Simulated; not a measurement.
# Zn6Ga4, a composed functional: a self-consistent calculation at fixed positions

Program: an electronic-structure code (development build), plane waves with its own PAW datasets. The cell is a known structure type with other elements put in, at an estimated volume. It was generated, and needn't be a real material.

## Input

Lengths are in Å, energies in eV and positions fractional. Keys for the starting density, mixing and convergence are left out.

```yaml
crystal:
  lattice:
    - [5.757359, 0.0, 0.0]
    - [0.0, 5.757359, 0.0]
    - [0.0, 0.0, 5.757359]
  atoms:
    - { symbol: Zn, position: [0.0, 0.5, 0.5] }
    - { symbol: Zn, position: [0.0, 0.5, 0.0] }
    - { symbol: Zn, position: [0.5, 0.0, 0.5] }
    - { symbol: Zn, position: [0.0, 0.0, 0.5] }
    - { symbol: Zn, position: [0.5, 0.0, 0.0] }
    - { symbol: Zn, position: [0.5, 0.5, 0.0] }
    - { symbol: Ga, position: [0.25, 0.25, 0.25] }
    - { symbol: Ga, position: [0.25, 0.75, 0.75] }
    - { symbol: Ga, position: [0.75, 0.75, 0.25] }
    - { symbol: Ga, position: [0.75, 0.25, 0.75] }
kpoints:
  mp_grid: { grid: [3, 3, 3], shift: [0.0, 0.0, 0.0] }
magnetization:
  spin_polarized: false
scf:
  occupations: { method: fermi_dirac }
  lower_state_search: "off"
hamiltonian:
  pseudopotentials: { kind: paw }
  xc:
    exchange: { pbe: { weight: 1.0, kappa: 0.994, mu: 0.2676 } }
    correlation: lda
basis:
  ecutwfc: 420
```

## Result

- Free energy: -35619.5345 eV per cell, -3561.9535 eV per atom (its zero depends on the PAW datasets)
- Energy extrapolated to zero smearing: -35619.4109 eV per cell
- Valence electrons: 124
- k-points at the start of the run: 4
- Spin: not polarised

Electrons near each atom are the smooth valence density's integral over a sphere (radii in Å: Zn 1.40, Ga 1.40). The spheres may overlap, only waves up to 11 Å⁻¹ are summed, and the values aren't ionic charges.

| Atom | Electrons |
|---|---|
| Zn 1 | 11.32 |
| Zn 2 | 11.32 |
| Zn 3 | 11.32 |
| Zn 4 | 11.32 |
| Zn 5 | 11.32 |
| Zn 6 | 11.32 |
| Ga 7 | 12.18 |
| Ga 8 | 12.18 |
| Ga 9 | 12.18 |
| Ga 10 | 12.18 |

Long-wave Fourier components of the smooth valence density, as its integral over the cell times exp(-iG·r), in electrons:

| h k l | d, Å | Re | Im |
|---|---|---|---|
| 0 1 1 | 4.071 | -19.4 | 0.00 |
| 0 1 -1 | 4.071 | -19.4 | 0.00 |
| 1 0 1 | 4.071 | -19.4 | 0.00 |
| 1 0 -1 | 4.071 | -19.4 | 0.00 |
| 1 1 0 | 4.071 | -19.4 | 0.00 |
| 1 -1 0 | 4.071 | -19.4 | 0.00 |
| 1 1 1 | 3.324 | 0.00 | 38.4 |
| 1 1 -1 | 3.324 | 0.00 | -38.4 |
| 1 -1 1 | 3.324 | 0.00 | -38.4 |
| 1 -1 -1 | 3.324 | 0.00 | 38.4 |
| 0 0 2 | 2.879 | 13.9 | 0.00 |
| 0 2 0 | 2.879 | 13.9 | 0.00 |
| 2 0 0 | 2.879 | 13.9 | 0.00 |
| 1 1 2 | 2.350 | -14.4 | 0.00 |

This state isn't known to be the ground state.
